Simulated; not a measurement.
# Er4Ru4S8, PBE: a self-consistent calculation at fixed positions

Program: an electronic-structure code (development build), plane waves with its own PAW datasets. The cell is a known structure type with other elements put in, then strained and with its atoms displaced. It was generated, and needn't be a real material.

## Input

Lengths are in Å, energies in eV and positions fractional. Keys for the starting density, mixing and convergence are left out.

```yaml
crystal:
  lattice:
    - [13.089919, -0.011348, 0.00815]
    - [-0.003368, 3.910367, -0.013253]
    - [0.003832, -0.020992, 6.131565]
  atoms:
    - { symbol: Er, position: [0.135058, 0.239474, 0.493142] }
    - { symbol: Er, position: [0.360681, 0.759006, 0.002041] }
    - { symbol: Er, position: [0.63477, 0.249365, 0.000185] }
    - { symbol: Er, position: [0.863027, 0.738804, 0.512177] }
    - { symbol: Ru, position: [0.446209, 0.252656, 0.395987] }
    - { symbol: Ru, position: [0.051757, 0.757812, 0.894489] }
    - { symbol: Ru, position: [0.949773, 0.249193, 0.109486] }
    - { symbol: Ru, position: [0.552515, 0.7525, 0.610963] }
    - { symbol: S, position: [0.294172, 0.244668, 0.222525] }
    - { symbol: S, position: [0.209185, 0.752357, 0.729343] }
    - { symbol: S, position: [0.792473, 0.236375, 0.274607] }
    - { symbol: S, position: [0.706916, 0.751115, 0.781216] }
    - { symbol: S, position: [0.460524, 0.250083, 0.761432] }
    - { symbol: S, position: [0.04262, 0.740357, 0.265091] }
    - { symbol: S, position: [0.960474, 0.236082, 0.73253] }
    - { symbol: S, position: [0.535047, 0.755704, 0.241459] }
kpoints:
  mp_grid: { grid: [2, 5, 3], shift: [0.0, 0.0, 0.0] }
magnetization:
  spin_polarized: false
scf:
  occupations: { method: fermi_dirac }
  lower_state_search: "off"
hamiltonian:
  pseudopotentials: { kind: paw }
  xc: pbe
basis:
  ecutwfc: 420
```

## Result

- Free energy: -79091.4696 eV per cell, -4943.2169 eV per atom (its zero depends on the PAW datasets)
- Energy extrapolated to zero smearing: -79090.4690 eV per cell
- Valence electrons: 200
- k-points at the start of the run: 16
- Spin: not polarised

Electrons near each atom are the smooth valence density's integral over a sphere (radii in Å: Er 1.40, Ru 1.40, S 1.32). The spheres may overlap, only waves up to 11 Å⁻¹ are summed, and the values aren't ionic charges.

| Atom | Electrons |
|---|---|
| Er 1 | 20.18 |
| Er 2 | 20.23 |
| Er 3 | 20.19 |
| Er 4 | 20.17 |
| Ru 5 | 15.35 |
| Ru 6 | 15.29 |
| Ru 7 | 15.25 |
| Ru 8 | 15.31 |
| S 9 | 5.63 |
| S 10 | 5.56 |
| S 11 | 5.55 |
| S 12 | 5.61 |
| S 13 | 5.62 |
| S 14 | 5.61 |
| S 15 | 5.59 |
| S 16 | 5.61 |

Long-wave Fourier components of the smooth valence density, as its integral over the cell times exp(-iG·r), in electrons:

| h k l | d, Å | Re | Im |
|---|---|---|---|
| 1 0 0 | 13.090 | 0.15 | -0.76 |
| 2 0 0 | 6.545 | 33.9 | -0.04 |
| 0 0 1 | 6.131 | 0.11 | 0.57 |
| 1 0 1 | 5.555 | -14.0 | -0.60 |
| 1 0 -1 | 5.550 | -9.54 | -0.36 |
| 2 0 1 | 4.477 | 17.2 | -0.77 |
| 2 0 -1 | 4.472 | -18.6 | -0.69 |
| 3 0 0 | 4.363 | 1.03 | -0.02 |
| 0 1 0 | 3.910 | 2.36 | -0.03 |
| 1 -1 0 | 3.748 | -0.10 | -2.19 |
| 1 1 0 | 3.745 | -0.01 | -2.00 |
| 3 0 1 | 3.557 | 71.8 | 0.70 |
| 3 0 -1 | 3.553 | 75.9 | 2.63 |
| 2 -1 0 | 3.359 | 23.7 | -0.14 |

This state isn't known to be the ground state.
